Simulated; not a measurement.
# As2CaN2, r2SCAN: a self-consistent calculation at fixed positions

Program: an electronic-structure code (development build), plane waves with its own PAW datasets. The cell is a known structure type with other elements put in, then strained and with its atoms displaced. It was generated, and needn't be a real material.

## Input

Lengths are in Å, energies in eV and positions fractional. Keys for the starting density, mixing and convergence are left out.

```yaml
crystal:
  lattice:
    - [4.042569, 0.019093, -0.051367]
    - [-2.00475, 3.46293, 0.033718]
    - [-0.086517, 0.015625, 6.821198]
  atoms:
    - { symbol: As, position: [0.393382, 0.675104, 0.26055] }
    - { symbol: As, position: [0.636873, 0.289073, 0.729328] }
    - { symbol: Ca, position: [0.975413, 0.969538, 0.025898] }
    - { symbol: "N", position: [0.368699, 0.697331, 0.619188] }
    - { symbol: "N", position: [0.674517, 0.32771, 0.369192] }
kpoints:
  mp_grid: { grid: [5, 5, 3], shift: [0.0, 0.5, 0.5] }
magnetization:
  spin_polarized: false
scf:
  occupations: { method: cold, width: 0.0676 }
  lower_state_search: "off"
hamiltonian:
  pseudopotentials: { kind: paw }
  xc: r2scan
basis:
  ecutwfc: 500
```

## Result

- Free energy: -12314.8347 eV per cell, -2462.9669 eV per atom (its zero depends on the PAW datasets)
- Energy extrapolated to zero smearing: -12314.8343 eV per cell
- Valence electrons: 50
- k-points at the start of the run: 38
- Spin: not polarised

Electrons near each atom are the smooth valence density's integral over a sphere (radii in Å: As 1.40, Ca 1.40, N 1.02). The spheres may overlap, only waves up to 11 Å⁻¹ are summed, and the values aren't ionic charges.

| Atom | Electrons |
|---|---|
| As 1 | 13.87 |
| As 2 | 13.75 |
| Ca 3 | 8.52 |
| N 4 | 4.37 |
| N 5 | 4.36 |

Long-wave Fourier components of the smooth valence density, as its integral over the cell times exp(-iG·r), in electrons:

| h k l | d, Å | Re | Im |
|---|---|---|---|
| 0 0 1 | 6.819 | -0.83 | -1.73 |
| 1 0 0 | 3.508 | -13.7 | 3.03 |
| 1 -1 0 | 3.479 | -6.08 | 1.83 |
| 0 1 0 | 3.472 | -4.42 | 0.59 |
| 0 0 2 | 3.410 | -15.3 | -3.37 |
| 1 0 -1 | 3.144 | 19.6 | 0.03 |
| 1 -1 -1 | 3.130 | -5.16 | 4.38 |
| 0 1 1 | 3.100 | 22.7 | 3.07 |
| 1 0 1 | 3.095 | -0.30 | 0.13 |
| 0 1 -1 | 3.088 | -6.64 | -0.19 |
| 1 -1 1 | 3.069 | 22.9 | -4.44 |
| 1 0 -2 | 2.469 | 18.3 | -0.36 |
| 1 -1 -2 | 2.465 | 9.23 | -0.71 |
| 0 1 2 | 2.439 | 12.5 | -0.15 |

This state isn't known to be the ground state.
